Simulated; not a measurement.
# C2H4, HSE06: a self-consistent calculation at fixed positions

Program: an electronic-structure code (development build), plane waves with its own PAW datasets. The system is an isolated atom, molecule or cluster in a periodic box.

## Input

Lengths are in Å, energies in eV and positions fractional. Keys for the starting density, mixing and convergence are left out.

```yaml
crystal:
  lattice:
    - [8.506361, 0.0, 0.0]
    - [0.0, 9.92257, 0.0]
    - [0.0, 0.0, 9.091332]
  atoms:
    - { symbol: C, position: [0.522287931, 0.431168243, 0.521632064] }
    - { symbol: C, position: [0.503889674, 0.555307451, 0.479694101] }
    - { symbol: H, position: [0.444249611, 0.36174834, 0.459988216] }
    - { symbol: H, position: [0.578024819, 0.393557604, 0.605176334] }
    - { symbol: H, position: [0.550937283, 0.63825166, 0.537951655] }
    - { symbol: H, position: [0.421975181, 0.578666114, 0.394823666] }
kpoints:
  mp_grid: { grid: [1, 1, 1], shift: [0, 0, 0] }
magnetization:
  spin_polarized: false
scf:
  occupations: { method: fermi_dirac }
hamiltonian:
  pseudopotentials: { kind: paw }
  xc: hse06
basis:
  ecutwfc: 420
```

## Result

- Free energy: -565.0380 eV per cell, -94.1730 eV per atom (its zero depends on the PAW datasets)
- Valence electrons: 12
- k-points at the start of the run: 1
- Spin: not polarised

Electrons near each atom are the smooth valence density's integral over a sphere (radii in Å: C 1.06, H 0.66). The spheres may overlap, only waves up to 11 Å⁻¹ are summed, and the values aren't ionic charges.

| Atom | Electrons |
|---|---|
| C 1 | 4.76 |
| C 2 | 4.71 |
| H 3 | 0.86 |
| H 4 | 1.04 |
| H 5 | 0.92 |
| H 6 | 0.91 |

Long-wave Fourier components of the smooth valence density, as its integral over the cell times exp(-iG·r), in electrons:

| h k l | d, Å | Re | Im |
|---|---|---|---|
| 0 1 0 | 9.923 | -9.91 | -0.44 |
| 0 0 1 | 9.091 | -10.8 | 0.00 |
| 1 0 0 | 8.506 | -10.9 | 0.60 |
| 0 1 1 | 6.703 | 9.58 | 0.44 |
| 0 1 -1 | 6.703 | 8.36 | 0.34 |
| 1 1 0 | 6.458 | 9.21 | -0.11 |
| 1 -1 0 | 6.458 | 8.82 | -0.87 |
| 1 0 1 | 6.211 | 9.25 | -0.56 |
| 1 0 -1 | 6.211 | 10.5 | -0.56 |
| 1 1 1 | 5.265 | -8.35 | 0.15 |
| 1 1 -1 | 5.265 | -8.23 | 0.11 |
| 1 -1 1 | 5.265 | -7.07 | 0.69 |
| 1 -1 -1 | 5.265 | -9.07 | 0.91 |
| 0 2 0 | 4.961 | 5.16 | 0.51 |

This state isn't known to be the ground state.
